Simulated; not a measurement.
# Mn4In2, PBE: a self-consistent calculation at fixed positions

Program: an electronic-structure code (development build), plane waves with its own PAW datasets. The cell is disordered. It was generated, and needn't be a real material.

## Input

Lengths are in Å, energies in eV and positions fractional. Keys for the starting density, mixing and convergence are left out.

```yaml
crystal:
  lattice:
    - [4.51081, -0.558607, -0.337418]
    - [0.61183, 4.778011, 0.2351]
    - [-0.380481, 0.745171, 4.435045]
  atoms:
    - { symbol: Mn, position: [0.267088, 0.520173, 0.830055] }
    - { symbol: Mn, position: [0.186155, 0.251585, 0.393809] }
    - { symbol: Mn, position: [0.70561, 0.772263, 0.638871] }
    - { symbol: Mn, position: [0.635174, 0.14002, 0.161941] }
    - { symbol: In, position: [0.779383, 0.628993, 0.181397] }
    - { symbol: In, position: [0.124848, 0.996692, 0.943605] }
kpoints:
  mp_grid: { grid: [4, 4, 4], shift: [0.5, 0.5, 0.0] }
magnetization:
  spin_polarized: false
scf:
  occupations: { method: gaussian, width: 0.0375 }
  lower_state_search: "off"
hamiltonian:
  pseudopotentials: { kind: paw }
  xc: pbe
basis:
  ecutwfc: 420
```

## Result

- Free energy: -26783.4306 eV per cell, -4463.9051 eV per atom (its zero depends on the PAW datasets)
- Energy extrapolated to zero smearing: -26783.4273 eV per cell
- Valence electrons: 86
- k-points at the start of the run: 32
- Spin: not polarised

Electrons near each atom are the smooth valence density's integral over a sphere (radii in Å: Mn 1.40, In 1.40). The spheres may overlap, only waves up to 11 Å⁻¹ are summed, and the values aren't ionic charges.

| Atom | Electrons |
|---|---|
| Mn 1 | 14.61 |
| Mn 2 | 14.53 |
| Mn 3 | 14.71 |
| Mn 4 | 14.77 |
| In 5 | 12.11 |
| In 6 | 11.98 |

Long-wave Fourier components of the smooth valence density, as its integral over the cell times exp(-iG·r), in electrons:

| h k l | d, Å | Re | Im |
|---|---|---|---|
| 0 1 0 | 4.721 | 0.27 | -0.81 |
| 1 0 0 | 4.483 | 0.63 | 0.25 |
| 0 0 1 | 4.349 | 7.97 | -3.34 |
| 0 1 1 | 3.584 | -15.9 | -5.93 |
| 1 0 -1 | 3.447 | -11.6 | -2.79 |
| 1 1 0 | 3.313 | -17.8 | 5.76 |
| 1 -1 0 | 3.192 | 19.0 | 6.97 |
| 1 -1 -1 | 2.979 | 1.32 | -16.6 |
| 0 1 -1 | 2.916 | 19.6 | 6.52 |
| 1 0 1 | 2.873 | 10.3 | -0.97 |
| 1 1 1 | 2.648 | 13.9 | 13.0 |
| 1 1 -1 | 2.623 | 19.9 | 1.61 |
| 0 2 0 | 2.361 | -4.79 | -13.7 |
| 1 -1 1 | 2.298 | -21.4 | -0.11 |

This state isn't known to be the ground state.
